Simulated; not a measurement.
# Ta3B4, PBE: a self-consistent calculation at fixed positions

Program: an electronic-structure code (development build), plane waves with its own PAW datasets. The cell matches entry 1511517 of the Crystallography Open Database, at 0.989 times its volume per atom.

## Input

Lengths are in Å, energies in eV and positions fractional. Keys for the starting density, mixing and convergence are left out.

```yaml
crystal:
  lattice:
    - [0.0, 0.0, 3.118224]
    - [3.277622, 0.0, 0.0]
    - [1.638811, 6.973663, -1.559112]
  atoms:
    - { symbol: Ta, position: [0.5, 0.0, 0.0] }
    - { symbol: B, position: [0.375, 0.625, 0.75] }
    - { symbol: B, position: [0.625, 0.375, 0.25] }
    - { symbol: Ta, position: [0.18, 0.82, 0.36] }
    - { symbol: Ta, position: [0.82, 0.18, 0.64] }
    - { symbol: B, position: [0.944, 0.556, 0.888] }
    - { symbol: B, position: [0.056, 0.444, 0.112] }
kpoints:
  mp_grid: { grid: [6, 6, 3], shift: [0.5, 0.0, 0.0] }
magnetization:
  spin_polarized: false
scf:
  occupations: { method: gaussian, width: 0.1062 }
  lower_state_search: "off"
hamiltonian:
  pseudopotentials: { kind: paw }
  xc: pbe
basis:
  ecutwfc: 420
```

## Result

- Free energy: -30425.1788 eV per cell, -4346.4541 eV per atom (its zero depends on the PAW datasets)
- Energy extrapolated to zero smearing: -30425.1730 eV per cell
- Valence electrons: 51
- k-points at the start of the run: 54
- Spin: not polarised

Electrons near each atom are the smooth valence density's integral over a sphere (radii in Å: Ta 1.40, B 1.15). The spheres may overlap, only waves up to 11 Å⁻¹ are summed, and the values aren't ionic charges.

| Atom | Electrons |
|---|---|
| Ta 1 | 11.80 |
| B 2 | 3.30 |
| B 3 | 3.30 |
| Ta 4 | 11.52 |
| Ta 5 | 11.52 |
| B 6 | 3.70 |
| B 7 | 3.70 |

Long-wave Fourier components of the smooth valence density, as its integral over the cell times exp(-iG·r), in electrons:

| h k l | d, Å | Re | Im |
|---|---|---|---|
| 0 0 1 | 6.974 | 0.82 | 0.00 |
| 0 0 2 | 3.487 | 1.94 | 0.00 |
| 0 1 0 | 3.191 | 8.04 | 0.00 |
| 0 1 1 | 3.191 | 8.04 | 0.00 |
| 1 0 0 | 3.043 | -0.29 | 0.00 |
| 1 0 -1 | 3.043 | -0.29 | 0.00 |
| 0 1 2 | 2.679 | -4.85 | 0.00 |
| 0 1 -1 | 2.679 | -4.86 | 0.00 |
| 1 0 1 | 2.590 | -13.2 | 0.00 |
| 1 0 -2 | 2.590 | -13.2 | 0.00 |
| 0 0 3 | 2.325 | 11.7 | 0.00 |
| 1 1 0 | 2.259 | 4.16 | 0.00 |
| 1 -1 -1 | 2.259 | 4.15 | 0.00 |
| 1 1 1 | 2.149 | -10.1 | 0.00 |

This state isn't known to be the ground state.
